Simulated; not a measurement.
# Te4Rb4Ir2, PBE: a self-consistent calculation at fixed positions

Program: an electronic-structure code (development build), plane waves with its own PAW datasets. The cell is a known structure type with other elements put in, at an estimated volume. It was generated, and needn't be a real material.

## Input

Lengths are in Å, energies in eV and positions fractional. Keys for the starting density, mixing and convergence are left out.

```yaml
crystal:
  lattice:
    - [0.0, 0.0, 7.078885]
    - [7.757834, 0.0, 0.0]
    - [3.878917, 7.371814, -3.539442]
  atoms:
    - { symbol: Te, position: [0.8948, 0.2984, 0.7896] }
    - { symbol: Te, position: [0.1052, 0.7016, 0.2104] }
    - { symbol: Te, position: [0.6052, 0.088, 0.2104] }
    - { symbol: Te, position: [0.3948, 0.912, 0.7896] }
    - { symbol: Rb, position: [0.1451, 0.1845, 0.2902] }
    - { symbol: Rb, position: [0.8549, 0.8155, 0.7098] }
    - { symbol: Rb, position: [0.3549, 0.4747, 0.7098] }
    - { symbol: Rb, position: [0.6451, 0.5253, 0.2902] }
    - { symbol: Ir, position: [0.25, 0.0, 0.0] }
    - { symbol: Ir, position: [0.75, 0.0, 0.0] }
kpoints:
  mp_grid: { grid: [3, 3, 3], shift: [0.0, 0.0, 0.5] }
magnetization:
  spin_polarized: false
scf:
  occupations: { method: fermi_dirac }
  lower_state_search: "off"
hamiltonian:
  pseudopotentials: { kind: paw }
  xc: pbe
basis:
  ecutwfc: 420
```

## Result

- Free energy: -64863.3182 eV per cell, -6486.3318 eV per atom (its zero depends on the PAW datasets)
- Energy extrapolated to zero smearing: -64863.1620 eV per cell
- Valence electrons: 134
- k-points at the start of the run: 8
- Spin: not polarised

Electrons near each atom are the smooth valence density's integral over a sphere (radii in Å: Te 1.40, Rb 1.40, Ir 1.40). The spheres may overlap, only waves up to 11 Å⁻¹ are summed, and the values aren't ionic charges.

| Atom | Electrons |
|---|---|
| Te 1 | 14.09 |
| Te 2 | 14.09 |
| Te 3 | 14.09 |
| Te 4 | 14.09 |
| Rb 5 | 7.45 |
| Rb 6 | 7.45 |
| Rb 7 | 7.45 |
| Rb 8 | 7.45 |
| Ir 9 | 15.67 |
| Ir 10 | 15.67 |

Long-wave Fourier components of the smooth valence density, as its integral over the cell times exp(-iG·r), in electrons:

| h k l | d, Å | Re | Im |
|---|---|---|---|
| 0 0 1 | 7.372 | 37.8 | 0.00 |
| 0 1 0 | 6.865 | 37.6 | 0.00 |
| 0 1 1 | 6.865 | 37.6 | 0.00 |
| 1 1 1 | 4.265 | 23.8 | 0.00 |
| 1 -1 0 | 4.265 | -23.8 | 0.00 |
| 1 1 -1 | 4.265 | -23.8 | 0.00 |
| 1 -1 -2 | 4.265 | 23.8 | 0.00 |
| 0 1 2 | 4.152 | 28.5 | 0.00 |
| 0 1 -1 | 4.152 | 28.5 | 0.00 |
| 0 2 1 | 3.879 | -21.9 | 0.00 |
| 0 0 2 | 3.686 | -33.4 | 0.00 |
| 2 0 -1 | 3.539 | 40.0 | 0.00 |
| 0 2 0 | 3.433 | 17.0 | 0.00 |
| 0 2 2 | 3.433 | 17.0 | 0.00 |

This state isn't known to be the ground state.
